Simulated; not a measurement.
# Ca4Si4Zn4, LDA: a self-consistent calculation at fixed positions

Program: an electronic-structure code (development build), plane waves with its own PAW datasets. The cell is a known structure type with other elements put in, at an estimated volume, with no exact symmetry. It was generated, and needn't be a real material.

## Input

Lengths are in Å, energies in eV and positions fractional. Keys for the starting density, mixing and convergence are left out.

```yaml
crystal:
  lattice:
    - [7.51778722, 0.0361169, -0.01023198]
    - [0.02140526, 4.34949547, 0.00608963]
    - [-0.01140214, 0.0114499, 8.28044012]
  atoms:
    - { symbol: Ca, position: [0.012562, 0.235731, 0.683272] }
    - { symbol: Ca, position: [0.48151, 0.766685, 0.175671] }
    - { symbol: Ca, position: [0.519137, 0.234426, 0.829984] }
    - { symbol: Ca, position: [0.989106, 0.750765, 0.318296] }
    - { symbol: Si, position: [0.270144, 0.251629, 0.389336] }
    - { symbol: Si, position: [0.224697, 0.762717, 0.880624] }
    - { symbol: Si, position: [0.764386, 0.245672, 0.119033] }
    - { symbol: Si, position: [0.747681, 0.743732, 0.612111] }
    - { symbol: Zn, position: [0.143811, 0.252383, 0.067232] }
    - { symbol: Zn, position: [0.355056, 0.749584, 0.553957] }
    - { symbol: Zn, position: [0.645531, 0.243556, 0.42929] }
    - { symbol: Zn, position: [0.863393, 0.764213, 0.945947] }
kpoints:
  mp_grid: { grid: [3, 4, 2], shift: [0.5, 0.0, 0.5] }
magnetization:
  spin_polarized: false
scf:
  occupations: { method: fermi_dirac }
  lower_state_search: "off"
hamiltonian:
  pseudopotentials: { kind: paw }
  xc: lda
basis:
  ecutwfc: 420
```

## Result

- Free energy: -22513.6642 eV per cell, -1876.1387 eV per atom (its zero depends on the PAW datasets)
- Energy extrapolated to zero smearing: -22513.6029 eV per cell
- Valence electrons: 104
- k-points at the start of the run: 12
- Spin: not polarised

Electrons near each atom are the smooth valence density's integral over a sphere (radii in Å: Ca 1.40, Si 1.40, Zn 1.40). The spheres may overlap, only waves up to 11 Å⁻¹ are summed, and the values aren't ionic charges.

| Atom | Electrons |
|---|---|
| Ca 1 | 8.47 |
| Ca 2 | 8.45 |
| Ca 3 | 8.42 |
| Ca 4 | 8.46 |
| Si 5 | 3.13 |
| Si 6 | 3.11 |
| Si 7 | 3.13 |
| Si 8 | 3.07 |
| Zn 9 | 11.12 |
| Zn 10 | 11.12 |
| Zn 11 | 11.11 |
| Zn 12 | 11.14 |

Long-wave Fourier components of the smooth valence density, as the integral over the cell of the density times exp(-iG·r), in electrons:

| h k l | d, Å | Re | Im |
|---|---|---|---|
| 0 0 1 | 8.280 | 0.84 | -2.06 |
| 1 0 0 | 7.518 | 1.00 | -0.29 |
| 1 0 -1 | 5.574 | 11.3 | -0.39 |
| 1 0 1 | 5.558 | 11.1 | 1.12 |
| 0 1 0 | 4.349 | 3.41 | 0.00 |
| 0 0 2 | 4.140 | 11.8 | 0.64 |
| 0 1 1 | 3.855 | 5.54 | 0.26 |
| 0 1 -1 | 3.846 | -3.64 | -1.09 |
| 1 1 0 | 3.781 | 0.53 | 1.52 |
| 2 0 0 | 3.759 | 10.5 | 0.15 |
| 1 -1 0 | 3.749 | -1.39 | 0.24 |
| 1 0 -2 | 3.631 | 14.5 | 1.17 |
| 1 0 2 | 3.622 | -16.0 | -1.95 |
| 1 1 1 | 3.441 | -20.4 | 1.88 |

This state isn't known to be the ground state.
